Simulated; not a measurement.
# Cs2Br2F8Si, r2SCAN: a self-consistent calculation at fixed positions

Program: an electronic-structure code (development build), plane waves with its own PAW datasets. The cell is a crystal's, with a point defect. It was generated, and needn't be a real material.

## Input

Lengths are in Å, energies in eV and positions fractional. Keys for the starting density, mixing and convergence are left out.

```yaml
crystal:
  lattice:
    - [0.121719, 7.114945, -0.041082]
    - [5.853146, 0.098743, -0.000473]
    - [2.987959, 3.643929, -6.328691]
  atoms:
    - { symbol: Cs, position: [0.215494, 0.219233, 0.567667] }
    - { symbol: Cs, position: [0.771322, 0.78519, 0.444673] }
    - { symbol: Br, position: [0.507702, 0.986778, 0.99297] }
    - { symbol: Br, position: [0.997955, 0.492824, 0.002194] }
    - { symbol: F, position: [0.347588, 0.844396, 0.311925] }
    - { symbol: F, position: [0.651874, 0.148798, 0.696524] }
    - { symbol: F, position: [0.298089, 0.601179, 0.779376] }
    - { symbol: F, position: [0.920925, 0.612175, 0.77763] }
    - { symbol: F, position: [0.687948, 0.384291, 0.228588] }
    - { symbol: F, position: [0.09333, 0.395332, 0.222639] }
    - { symbol: F, position: [0.782172, 0.001689, 0.995173] }
    - { symbol: F, position: [0.223698, 0.999179, 0.992541] }
    - { symbol: Si, position: [0.709687, 0.350134, 0.921316] }
kpoints:
  mp_grid: { grid: [3, 4, 3], shift: [0.5, 0.0, 0.5] }
magnetization:
  spin_polarized: false
scf:
  occupations: { method: cold, width: 0.0414 }
  lower_state_search: "off"
hamiltonian:
  pseudopotentials: { kind: paw }
  xc: r2scan
basis:
  ecutwfc: 500
```

## Result

- Free energy: -24066.5654 eV per cell, -1851.2743 eV per atom (its zero depends on the PAW datasets)
- Energy extrapolated to zero smearing: -24066.5646 eV per cell
- Valence electrons: 92
- k-points at the start of the run: 19
- Spin: not polarised

Electrons near each atom are the smooth valence density's integral over a sphere (radii in Å: Cs 1.40, Br 1.40, F 0.96, Si 1.40). The spheres may overlap, only waves up to 11 Å⁻¹ are summed, and the values aren't ionic charges.

| Atom | Electrons |
|---|---|
| Cs 1 | 6.68 |
| Cs 2 | 6.68 |
| Br 3 | 6.59 |
| Br 4 | 6.41 |
| F 5 | 6.66 |
| F 6 | 6.70 |
| F 7 | 6.67 |
| F 8 | 6.82 |
| F 9 | 6.68 |
| F 10 | 6.65 |
| F 11 | 6.73 |
| F 12 | 6.65 |
| Si 13 | 3.70 |

Long-wave Fourier components of the smooth valence density, as its integral over the cell times exp(-iG·r), in electrons:

| h k l | d, Å | Re | Im |
|---|---|---|---|
| 0 0 1 | 6.308 | 14.1 | 2.36 |
| 1 0 1 | 6.226 | 2.85 | 2.50 |
| 1 0 0 | 6.164 | 3.22 | 2.04 |
| 0 1 0 | 5.308 | 1.32 | -1.96 |
| 0 1 1 | 5.307 | 2.55 | -1.56 |
| 1 1 1 | 4.595 | -14.9 | -0.28 |
| 1 -1 0 | 4.445 | -18.3 | 0.01 |
| 1 1 2 | 3.727 | -7.93 | -0.40 |
| 1 1 0 | 3.701 | -8.74 | 0.54 |
| 1 -1 1 | 3.646 | -9.69 | -1.18 |
| 1 0 2 | 3.638 | 3.62 | 0.45 |
| 1 -1 -1 | 3.621 | -10.9 | -0.45 |
| 1 0 -1 | 3.601 | 5.77 | 0.61 |
| 2 0 1 | 3.556 | -3.09 | -1.15 |

This state isn't known to be the ground state.
